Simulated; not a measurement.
# Ta6Al2C4, r2SCAN: a self-consistent calculation at fixed positions

Program: an electronic-structure code (development build), plane waves with its own PAW datasets. The cell is disordered. It was generated, and needn't be a real material.

## Input

Lengths are in Å, energies in eV and positions fractional. Keys for the starting density, mixing and convergence are left out.

```yaml
crystal:
  lattice:
    - [5.746209, 0.206965, 1.454005]
    - [-0.158249, 5.432121, -0.053087]
    - [-1.279084, -0.791599, 5.031805]
  atoms:
    - { symbol: Ta, position: [0.861011, 0.567194, 0.189457] }
    - { symbol: Ta, position: [0.41129, 0.136105, 0.932757] }
    - { symbol: Ta, position: [0.918886, 0.438798, 0.670696] }
    - { symbol: Ta, position: [0.332145, 0.30065, 0.454224] }
    - { symbol: Ta, position: [0.944793, 0.071395, 0.226014] }
    - { symbol: Ta, position: [0.482646, 0.788441, 0.489946] }
    - { symbol: Al, position: [0.538995, 0.557537, 0.86363] }
    - { symbol: Al, position: [0.831416, 0.897908, 0.770159] }
    - { symbol: C, position: [0.671002, 0.14575, 0.521955] }
    - { symbol: C, position: [0.614341, 0.856807, 0.107791] }
    - { symbol: C, position: [0.149159, 0.835891, 0.919294] }
    - { symbol: C, position: [0.129176, 0.908099, 0.607221] }
kpoints:
  mp_grid: { grid: [3, 4, 4], shift: [0.5, 0.0, 0.0] }
magnetization:
  spin_polarized: false
scf:
  occupations: { method: fermi_dirac, width: 0.0152 }
  lower_state_search: "off"
hamiltonian:
  pseudopotentials: { kind: paw }
  xc: r2scan
basis:
  ecutwfc: 500
```

## Result

- Free energy: -61743.2448 eV per cell, -5145.2704 eV per atom (its zero depends on the PAW datasets)
- Energy extrapolated to zero smearing: -61743.2428 eV per cell
- Valence electrons: 100
- k-points at the start of the run: 26
- Spin: not polarised

Electrons near each atom are the smooth valence density's integral over a sphere (radii in Å: Ta 1.40, Al 1.40, C 1.06). The spheres may overlap, only waves up to 11 Å⁻¹ are summed, and the values aren't ionic charges.

| Atom | Electrons |
|---|---|
| Ta 1 | 11.41 |
| Ta 2 | 11.37 |
| Ta 3 | 11.49 |
| Ta 4 | 11.47 |
| Ta 5 | 11.50 |
| Ta 6 | 11.58 |
| Al 7 | 3.04 |
| Al 8 | 3.18 |
| C 9 | 3.87 |
| C 10 | 3.98 |
| C 11 | 3.76 |
| C 12 | 3.76 |

Long-wave Fourier components of the smooth valence density, as the integral over the cell of the density times exp(-iG·r), in electrons:

| h k l | d, Å | Re | Im |
|---|---|---|---|
| 1 0 0 | 5.931 | 0.38 | 3.27 |
| 0 1 0 | 5.371 | 4.70 | -5.24 |
| 0 0 1 | 5.190 | -9.19 | -4.68 |
| 0 1 -1 | 4.055 | 4.57 | 4.51 |
| 1 1 0 | 3.988 | -15.0 | -8.88 |
| 1 -1 0 | 3.974 | -1.66 | -6.76 |
| 1 0 -1 | 3.917 | -2.46 | 8.49 |
| 1 0 1 | 3.895 | 11.5 | -1.12 |
| 0 1 1 | 3.476 | 7.30 | -1.48 |
| 1 1 -1 | 3.358 | -2.90 | 4.82 |
| 1 -1 1 | 3.336 | 6.47 | -23.3 |
| 1 -1 -1 | 3.001 | -5.87 | -0.35 |
| 1 1 1 | 2.997 | -1.41 | 1.38 |
| 2 0 0 | 2.965 | 11.4 | 20.3 |

This state isn't known to be the ground state.
